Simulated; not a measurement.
# Au2O6Ti2, LDA +U: a self-consistent calculation at fixed positions

Program: an electronic-structure code (development build), plane waves with its own PAW datasets. The cell is a known structure type with other elements put in, at an estimated volume. It was generated, and needn't be a real material.

## Input

Lengths are in Å, energies in eV and positions fractional. Keys for the starting density, mixing and convergence are left out.

```yaml
crystal:
  lattice:
    - [2.49226508, 4.31672463, 0.0]
    - [-2.49226508, 4.31672463, 0.0]
    - [0.0, -2.87781675, 4.13977292]
  atoms:
    - { symbol: Au, position: [0.0, 0.0, 0.0] }
    - { symbol: Au, position: [0.5, 0.5, 0.5] }
    - { symbol: O, position: [0.4907, 0.4354, 0.8743] }
    - { symbol: O, position: [0.9482, 0.4907, 0.8743] }
    - { symbol: O, position: [0.4354, 0.9482, 0.8743] }
    - { symbol: O, position: [0.4482, 0.9354, 0.3743] }
    - { symbol: O, position: [0.9354, 0.9907, 0.3743] }
    - { symbol: O, position: [0.9907, 0.4482, 0.3743] }
    - { symbol: Ti, position: [0.2222, 0.2222, 0.6666] }
    - { symbol: Ti, position: [0.7222, 0.7222, 0.1666] }
kpoints:
  mp_grid: { grid: [5, 5, 4], shift: [0.5, 0.5, 0.5] }
magnetization:
  spin_polarized: true
scf:
  occupations: { method: fermi_dirac }
hamiltonian:
  pseudopotentials: { kind: paw }
  xc: lda
  hubbard:
    projectors: all-electron-ortho-atomic
    sites:
      - { species: Ti, l: d, u_eff: 2.57 }
      - { species: O, l: p, u_eff: 2.86 }
basis:
  ecutwfc: 420
```

## Result

- Free energy: -33943.4175 eV per cell, -3394.3417 eV per atom (its zero depends on the PAW datasets)
- Energy extrapolated to zero smearing: -33943.3266 eV per cell
- Valence electrons: 98
- k-points at the start of the run: 30
- Spin: collinear
- Total spin moment of the cell: about 1.6 μB

Electrons near each atom are the smooth valence density's integral over a sphere (radii in Å: Au 1.40, O 0.95, Ti 1.40). The spheres may overlap, only waves up to 11 Å⁻¹ are summed, and the values aren't ionic charges. The spin moments are the program's own, from other spheres that don't overlap.

| Atom | Electrons | Spin moment, μB |
|---|---|---|
| Au 1 | 18.02 | 0.34 |
| Au 2 | 18.02 | 0.34 |
| O 3 | 5.96 | 0.12 |
| O 4 | 5.96 | 0.12 |
| O 5 | 5.96 | 0.12 |
| O 6 | 5.96 | 0.12 |
| O 7 | 5.96 | 0.12 |
| O 8 | 5.96 | 0.12 |
| Ti 9 | 14.37 | -0.02 |
| Ti 10 | 14.37 | -0.02 |

Long-wave Fourier components of the smooth valence density, as its integral over the cell times exp(-iG·r), in electrons:

| h k l | d, Å | Re | Im |
|---|---|---|---|
| 1 1 0 | 3.544 | 3.59 | -11.3 |
| 0 1 -1 | 3.544 | 3.59 | 11.3 |
| 1 0 -1 | 3.544 | 3.59 | 11.3 |
| 0 1 1 | 2.521 | 24.6 | 1.78 |
| 1 0 1 | 2.521 | 24.6 | 1.78 |
| 1 1 -2 | 2.521 | 24.6 | -1.77 |
| 1 2 -1 | 2.492 | 23.6 | 0.00 |
| 1 -1 0 | 2.492 | 23.6 | 0.00 |
| 2 1 -1 | 2.492 | 23.6 | 0.00 |
| 1 2 0 | 2.135 | 3.26 | -3.19 |
| 1 -1 1 | 2.135 | 3.26 | -3.19 |
| 1 -1 -1 | 2.135 | -3.26 | -3.19 |
| 2 1 0 | 2.135 | -3.26 | 3.19 |
| 1 2 -2 | 2.135 | -3.26 | -3.19 |

This state isn't known to be the ground state.
